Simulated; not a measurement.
# Mn2Cl6, PBE: a self-consistent calculation at fixed positions

Program: an electronic-structure code (development build), plane waves with its own PAW datasets. The cell is a known structure type with other elements put in, at an estimated volume. It was generated, and needn't be a real material.

## Input

Lengths are in Å, energies in eV and positions fractional. Keys for the starting density, mixing and convergence are left out.

```yaml
crystal:
  lattice:
    - [3.28189473, -6.26703109, 0.0]
    - [0.0, 3.99283892, -5.83984061]
    - [4.34274382, 6.26703109, 0.0]
  atoms:
    - { symbol: Mn, position: [0.105, 0.895, 0.315], spin: 4.5, spin_axis: [-0.0669, 0.94526, 0.31939] }
    - { symbol: Mn, position: [0.605, 0.395, 0.815], spin: 4.5, spin_axis: [-0.40903, -0.34688, 0.84402] }
    - { symbol: Cl, position: [0.292, 0.0, 0.0] }
    - { symbol: Cl, position: [0.0, 0.292, 0.0] }
    - { symbol: Cl, position: [0.708, 0.708, 0.0] }
    - { symbol: Cl, position: [0.208, 0.5, 0.5] }
    - { symbol: Cl, position: [0.792, 0.792, 0.5] }
    - { symbol: Cl, position: [0.5, 0.208, 0.5] }
kpoints:
  mp_grid: { grid: [3, 3, 3], shift: [0.0, 0.0, 0.5] }
magnetization:
  noncollinear: true
  spin_orbit: false
scf:
  occupations: { method: fermi_dirac }
hamiltonian:
  pseudopotentials: { kind: paw }
  xc: pbe
basis:
  ecutwfc: 420
```

## Result

- Free energy: -14277.2482 eV per cell, -1784.6560 eV per atom (its zero depends on the PAW datasets)
- Energy extrapolated to zero smearing: -14277.0591 eV per cell
- Valence electrons: 72
- k-points at the start of the run: 6
- Spin: spinor wavefunctions
- Total spin moment of the cell: about (-2.8, 3.5, 6.8) μB

Electrons near each atom are the smooth valence density's integral over a sphere (radii in Å: Mn 1.40, Cl 1.28). The spheres may overlap, only waves up to 11 Å⁻¹ are summed, and the values aren't ionic charges. The spin moments are the program's own, under a smooth weight round each atom that overlaps its neighbours', so an atom can show some of a neighbour's spin and they needn't add up to the total.

| Atom | Electrons | Spin moment (x, y, z), μB |
|---|---|---|
| Mn 1 | 13.39 | -1.42, 1.79, 3.46 |
| Mn 2 | 13.39 | -1.42, 1.77, 3.47 |
| Cl 3 | 6.03 | 0.05, -0.06, -0.12 |
| Cl 4 | 6.03 | 0.05, -0.06, -0.12 |
| Cl 5 | 6.03 | 0.05, -0.06, -0.12 |
| Cl 6 | 6.03 | 0.05, -0.06, -0.12 |
| Cl 7 | 6.03 | 0.05, -0.06, -0.12 |
| Cl 8 | 6.03 | 0.05, -0.06, -0.12 |

Long-wave Fourier components of the smooth valence density, as its integral over the cell times exp(-iG·r), in electrons:

| h k l | d, Å | Re | Im |
|---|---|---|---|
| 0 1 1 | 5.173 | 11.6 | -24.4 |
| 1 -1 0 | 5.173 | 11.6 | -24.4 |
| 1 0 -1 | 5.173 | 11.6 | 24.4 |
| 0 1 -1 | 3.792 | -15.6 | 10.9 |
| 1 0 1 | 3.792 | -15.6 | -10.9 |
| 1 -1 -2 | 3.792 | -15.6 | 10.9 |
| 1 -2 -1 | 3.537 | 10.4 | 0.00 |
| 1 1 0 | 3.537 | 10.4 | 0.00 |
| 2 -1 -1 | 3.537 | 10.4 | 0.00 |
| 0 0 2 | 3.219 | 8.26 | 15.4 |
| 1 -2 0 | 3.100 | -0.03 | -17.6 |
| 1 -2 -2 | 3.100 | 0.03 | -17.6 |
| 1 1 1 | 3.100 | -0.03 | -17.6 |
| 1 1 -1 | 3.100 | 0.03 | -17.6 |

This state isn't known to be the ground state.
